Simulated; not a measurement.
# Y2F4O2N2Tl2, r2SCAN: a self-consistent calculation at fixed positions

Program: an electronic-structure code (development build), plane waves with its own PAW datasets. The cell is a stack of two films. It was generated, and needn't be a real material.

## Input

Lengths are in Å, energies in eV and positions fractional. Keys for the starting density, mixing and convergence are left out.

```yaml
crystal:
  lattice:
    - [6.152186, 0.02142, -0.11705]
    - [0.012578, 3.86034, 0.110408]
    - [-0.140314, 0.225407, 8.161738]
  atoms:
    - { symbol: "Y", position: [0.315934, 0.00419, 0.189339] }
    - { symbol: "Y", position: [0.831509, 0.517491, 0.203514] }
    - { symbol: F, position: [0.646583, 0.010041, 0.309307] }
    - { symbol: F, position: [0.488757, 0.478729, 0.085398] }
    - { symbol: O, position: [0.972145, 0.054428, 0.10411] }
    - { symbol: O, position: [0.203698, 0.476639, 0.30301] }
    - { symbol: "N", position: [0.614224, 0.346987, 0.845916] }
    - { symbol: "N", position: [0.248502, 0.820469, 0.583013] }
    - { symbol: Tl, position: [0.046615, 0.378559, 0.82396] }
    - { symbol: Tl, position: [0.793083, 0.855655, 0.564224] }
    - { symbol: F, position: [0.437256, 0.874642, 0.81657] }
    - { symbol: F, position: [0.399563, 0.353545, 0.590627] }
kpoints:
  mp_grid: { grid: [3, 5, 3], shift: [0.5, 0.0, 0.0] }
magnetization:
  spin_polarized: false
scf:
  occupations: { method: fermi_dirac, width: 0.0631 }
  lower_state_search: "off"
hamiltonian:
  pseudopotentials: { kind: paw }
  xc: r2scan
basis:
  ecutwfc: 500
```

## Result

- Free energy: -35778.2845 eV per cell, -2981.5237 eV per atom (its zero depends on the PAW datasets)
- Energy extrapolated to zero smearing: -35778.2287 eV per cell
- Valence electrons: 98
- k-points at the start of the run: 23
- Spin: not polarised

Electrons near each atom are the smooth valence density's integral over a sphere (radii in Å: Y 1.40, F 0.96, O 0.95, N 1.02, Tl 1.40). The spheres may overlap, only waves up to 11 Å⁻¹ are summed, and the values aren't ionic charges.

| Atom | Electrons |
|---|---|
| Y 1 | 8.94 |
| Y 2 | 8.83 |
| F 3 | 6.80 |
| F 4 | 6.77 |
| O 5 | 5.72 |
| O 6 | 5.65 |
| N 7 | 4.15 |
| N 8 | 4.12 |
| Tl 9 | 11.17 |
| Tl 10 | 11.19 |
| F 11 | 6.52 |
| F 12 | 6.53 |

Long-wave Fourier components of the smooth valence density, as its integral over the cell times exp(-iG·r), in electrons:

| h k l | d, Å | Re | Im |
|---|---|---|---|
| 0 0 1 | 8.148 | 2.50 | -5.68 |
| 1 0 0 | 6.149 | -4.21 | -0.95 |
| 1 0 -1 | 4.997 | -1.16 | -2.90 |
| 1 0 1 | 4.824 | 4.29 | -2.97 |
| 0 0 2 | 4.074 | -15.4 | -11.7 |
| 0 1 0 | 3.856 | -1.14 | -2.60 |
| 0 1 1 | 3.564 | -6.29 | -11.8 |
| 1 0 -2 | 3.455 | -1.26 | 2.92 |
| 0 1 -1 | 3.412 | -6.09 | -5.69 |
| 1 0 2 | 3.341 | -1.26 | 5.01 |
| 1 1 0 | 3.279 | -7.26 | 2.28 |
| 1 -1 0 | 3.255 | 1.05 | 5.58 |
| 1 -1 -1 | 3.095 | 0.36 | -1.23 |
| 2 0 0 | 3.075 | 0.81 | 8.61 |

This state isn't known to be the ground state.
